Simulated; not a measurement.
# AuGd2Si4Al6, r2SCAN: a self-consistent calculation at fixed positions

Program: an electronic-structure code (development build), plane waves with its own PAW datasets. The cell matches entry 4312596 of the Crystallography Open Database, at 0.974 times its volume per atom.

## Input

Lengths are in Å, energies in eV and positions fractional. Keys for the starting density, mixing and convergence are left out.

```yaml
crystal:
  lattice:
    - [4.137776, 0.0, 0.0]
    - [-2.068888, 3.58342, 0.0]
    - [-2.068888, 1.194473, 16.714369]
  atoms:
    - { symbol: Au, position: [0.0, 0.0, 0.0] }
    - { symbol: Gd, position: [0.43407, 0.56593, 0.30231] }
    - { symbol: Gd, position: [0.56593, 0.43407, 0.69769] }
    - { symbol: Si, position: [0.13538, 0.86462, 0.40614] }
    - { symbol: Si, position: [0.86462, 0.13538, 0.59386] }
    - { symbol: Si, position: [0.73343, 0.26657, 0.20019] }
    - { symbol: Si, position: [0.26657, 0.73343, 0.79981] }
    - { symbol: Al, position: [0.81469, 0.18531, 0.44397] }
    - { symbol: Al, position: [0.18531, 0.81469, 0.55603] }
    - { symbol: Al, position: [0.68268, 0.31732, 0.04794] }
    - { symbol: Al, position: [0.31732, 0.68268, 0.95206] }
    - { symbol: Al, position: [0.05126, 0.94874, 0.15378] }
    - { symbol: Al, position: [0.94874, 0.05126, 0.84622] }
kpoints:
  mp_grid: { grid: [5, 5, 1], shift: [0.5, 0.5, 0.5] }
magnetization:
  spin_polarized: false
scf:
  occupations: { method: fermi_dirac, width: 0.0368 }
  lower_state_search: standard
hamiltonian:
  pseudopotentials: { kind: paw }
  xc: r2scan
basis:
  ecutwfc: 500
```

## Result

- Free energy: -37644.4370 eV per cell, -2895.7259 eV per atom (its zero depends on the PAW datasets)
- Energy extrapolated to zero smearing: -37644.4200 eV per cell
- Valence electrons: 89
- k-points at the start of the run: 13 (the crystal's symmetry wasn't imposed)
- Spin: not polarised

Electrons near each atom are the smooth valence density's integral over a sphere (radii in Å: Au 1.40, Gd 1.40, Si 1.40, Al 1.40). The spheres may overlap, only waves up to 11 Å⁻¹ are summed, and the values aren't ionic charges.

| Atom | Electrons |
|---|---|
| Au 1 | 18.40 |
| Gd 2 | 15.91 |
| Gd 3 | 15.91 |
| Si 4 | 3.62 |
| Si 5 | 3.62 |
| Si 6 | 3.57 |
| Si 7 | 3.57 |
| Al 8 | 2.25 |
| Al 9 | 2.25 |
| Al 10 | 2.37 |
| Al 11 | 2.37 |
| Al 12 | 2.21 |
| Al 13 | 2.21 |

Long-wave Fourier components of the smooth valence density, as its integral over the cell times exp(-iG·r), in electrons:

| h k l | d, Å | Re | Im |
|---|---|---|---|
| 0 0 1 | 16.714 | 6.61 | 0.00 |
| 0 0 2 | 8.357 | -5.34 | 0.00 |
| 0 0 3 | 5.572 | 34.8 | 0.00 |
| 0 0 4 | 4.179 | 19.1 | 0.00 |
| 0 1 0 | 3.574 | -5.02 | 0.00 |
| 1 0 0 | 3.574 | -5.01 | 0.00 |
| 1 -1 -1 | 3.574 | -4.97 | 0.00 |
| 0 1 1 | 3.547 | 24.7 | 0.00 |
| 1 0 -1 | 3.547 | 24.7 | 0.00 |
| 1 -1 0 | 3.547 | 24.7 | 0.00 |
| 0 1 -1 | 3.445 | 11.1 | 0.00 |
| 1 0 1 | 3.445 | 11.1 | 0.00 |
| 1 -1 -2 | 3.445 | 11.1 | 0.00 |
| 0 1 2 | 3.374 | 21.0 | 0.00 |

This state isn't known to be the ground state.
